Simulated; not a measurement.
# Ga2Mo6, LDA: a self-consistent calculation at fixed positions

Program: an electronic-structure code (development build), plane waves with its own PAW datasets. The cell matches entry 4003974 of the Crystallography Open Database, at 0.987 times its volume per atom.

## Input

Lengths are in Å, energies in eV and positions fractional. Keys for the starting density, mixing and convergence are left out.

```yaml
crystal:
  lattice:
    - [4.916512, 0.0, 0.0]
    - [0.0, 4.916512, 0.0]
    - [0.0, 0.0, 4.916512]
  atoms:
    - { symbol: Ga, position: [0.0, 0.0, 0.0] }
    - { symbol: Ga, position: [0.5, 0.5, 0.5] }
    - { symbol: Mo, position: [0.25, 0.0, 0.5], spin: 2, spin_axis: [0.33251, 0.94168, -0.05182] }
    - { symbol: Mo, position: [0.5, 0.75, 0.0], spin: 2, spin_axis: [-0.30403, 0.40617, 0.86174] }
    - { symbol: Mo, position: [0.75, 0.0, 0.5], spin: 2, spin_axis: [0.83324, -0.4817, 0.27143] }
    - { symbol: Mo, position: [0.5, 0.25, 0.0], spin: 2, spin_axis: [-0.08756, -0.93261, 0.3501] }
    - { symbol: Mo, position: [0.0, 0.5, 0.75], spin: 2, spin_axis: [0.88779, 0.39607, 0.23444] }
    - { symbol: Mo, position: [0.0, 0.5, 0.25], spin: 2, spin_axis: [-0.29507, 0.08925, 0.9513] }
kpoints:
  mp_grid: { grid: [4, 4, 4], shift: [0.5, 0.5, 0.5] }
magnetization:
  noncollinear: true
  spin_orbit: false
scf:
  occupations: { method: fermi_dirac, width: 0.1432 }
hamiltonian:
  pseudopotentials: { kind: paw }
  xc: lda
basis:
  ecutwfc: 420
```

## Result

- Free energy: -36472.9979 eV per cell, -4559.1247 eV per atom (its zero depends on the PAW datasets)
- Energy extrapolated to zero smearing: -36472.8994 eV per cell
- Valence electrons: 110
- k-points at the start of the run: 64
- Spin: spinor wavefunctions, with every site's spin moment under 0.01 μB

Electrons near each atom are the smooth valence density's integral over a sphere (radii in Å: Ga 1.40, Mo 1.40). The spheres may overlap, only waves up to 11 Å⁻¹ are summed, and the values aren't ionic charges.

| Atom | Electrons |
|---|---|
| Ga 1 | 12.71 |
| Ga 2 | 12.71 |
| Mo 3 | 12.93 |
| Mo 4 | 12.93 |
| Mo 5 | 12.93 |
| Mo 6 | 12.93 |
| Mo 7 | 12.93 |
| Mo 8 | 12.93 |

Long-wave Fourier components of the smooth valence density, as its integral over the cell times exp(-iG·r), in electrons:

| h k l | d, Å | Re | Im |
|---|---|---|---|
| 0 1 1 | 3.477 | 1.87 | 0.00 |
| 0 1 -1 | 3.477 | 1.87 | 0.00 |
| 1 0 1 | 3.477 | 1.87 | 0.00 |
| 1 0 -1 | 3.477 | 1.87 | 0.00 |
| 1 1 0 | 3.477 | 1.87 | 0.00 |
| 1 -1 0 | 3.477 | 1.87 | 0.00 |
| 0 0 2 | 2.458 | 28.3 | 0.00 |
| 0 2 0 | 2.458 | 28.3 | 0.00 |
| 2 0 0 | 2.458 | 28.3 | 0.00 |
| 0 1 2 | 2.199 | 20.3 | 0.00 |
| 0 1 -2 | 2.199 | 20.3 | 0.00 |
| 0 2 1 | 2.199 | -20.3 | 0.00 |
| 0 2 -1 | 2.199 | -20.3 | 0.00 |
| 1 0 2 | 2.199 | -20.3 | 0.00 |

This state isn't known to be the ground state.
